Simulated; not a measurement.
# V2O8Cs4Na2, a composed functional: a self-consistent calculation at fixed positions

Program: an electronic-structure code (development build), plane waves with its own PAW datasets. The cell is disordered. It was generated, and needn't be a real material.

## Input

Lengths are in Å, energies in eV and positions fractional. Keys for the starting density, mixing and convergence are left out.

```yaml
crystal:
  lattice:
    - [7.389445, 0.945903, -0.728022]
    - [-0.883152, 6.174296, 0.237593]
    - [1.242086, -0.762072, 6.999142]
  atoms:
    - { symbol: V, position: [0.967647, 0.883935, 0.672491] }
    - { symbol: V, position: [0.775018, 0.214172, 0.856333] }
    - { symbol: O, position: [0.379011, 0.141997, 0.944936] }
    - { symbol: O, position: [0.694654, 0.390279, 0.617841] }
    - { symbol: Cs, position: [0.022413, 0.521412, 0.129035] }
    - { symbol: Cs, position: [0.773635, 0.030879, 0.268089] }
    - { symbol: O, position: [0.727981, 0.835095, 0.903245] }
    - { symbol: O, position: [0.04238, 0.086814, 0.936655] }
    - { symbol: Na, position: [0.190148, 0.15375, 0.376943] }
    - { symbol: Na, position: [0.502804, 0.026693, 0.652099] }
    - { symbol: O, position: [0.056035, 0.24612, 0.75251] }
    - { symbol: O, position: [0.26016, 0.797605, 0.365422] }
    - { symbol: O, position: [0.82623, 0.619318, 0.508741] }
    - { symbol: O, position: [0.481568, 0.252746, 0.423704] }
    - { symbol: Cs, position: [0.518554, 0.520217, 0.142704] }
    - { symbol: Cs, position: [0.306266, 0.557013, 0.679363] }
kpoints:
  mp_grid: { grid: [3, 3, 3], shift: [0.0, 0.0, 0.0] }
magnetization:
  spin_polarized: false
scf:
  occupations: { method: fermi_dirac }
  lower_state_search: "off"
hamiltonian:
  pseudopotentials: { kind: paw }
  xc: { exchange: b88, correlation: none }
basis:
  ecutwfc: 420
```

## Result

- Free energy: -35664.9648 eV per cell, -2229.0603 eV per atom (its zero depends on the PAW datasets)
- Energy extrapolated to zero smearing: -35664.7372 eV per cell
- Valence electrons: 128
- k-points at the start of the run: 14
- Spin: not polarised

Electrons near each atom are the smooth valence density's integral over a sphere (radii in Å: V 1.40, O 0.95, Cs 1.40, Na 1.40). The spheres may overlap, only waves up to 11 Å⁻¹ are summed, and the values aren't ionic charges.

| Atom | Electrons |
|---|---|
| V 1 | 11.65 |
| V 2 | 11.79 |
| O 3 | 5.36 |
| O 4 | 5.32 |
| Cs 5 | 6.71 |
| Cs 6 | 6.73 |
| O 7 | 5.41 |
| O 8 | 5.41 |
| Na 9 | 8.33 |
| Na 10 | 8.39 |
| O 11 | 5.45 |
| O 12 | 5.43 |
| O 13 | 5.37 |
| O 14 | 5.47 |
| Cs 15 | 6.72 |
| Cs 16 | 6.72 |

Long-wave Fourier components of the smooth valence density, as its integral over the cell times exp(-iG·r), in electrons:

| h k l | d, Å | Re | Im |
|---|---|---|---|
| 1 0 0 | 7.470 | 6.72 | 8.84 |
| 0 0 1 | 7.105 | -6.92 | 19.5 |
| 0 1 0 | 6.214 | 15.3 | -16.7 |
| 1 0 1 | 5.314 | -8.21 | 14.4 |
| 1 0 -1 | 4.997 | 16.6 | 0.38 |
| 0 1 -1 | 4.906 | -5.12 | -17.3 |
| 1 -1 0 | 4.807 | 5.77 | -5.85 |
| 1 1 0 | 4.748 | 5.93 | 6.74 |
| 0 1 1 | 4.478 | 6.33 | 3.82 |
| 1 -1 1 | 4.203 | -3.47 | 15.3 |
| 1 1 -1 | 4.006 | 5.65 | -7.55 |
| 1 1 1 | 3.892 | -2.27 | 2.39 |
| 1 -1 -1 | 3.792 | 4.13 | 18.7 |
| 2 0 0 | 3.735 | -0.94 | 4.45 |

This state isn't known to be the ground state.
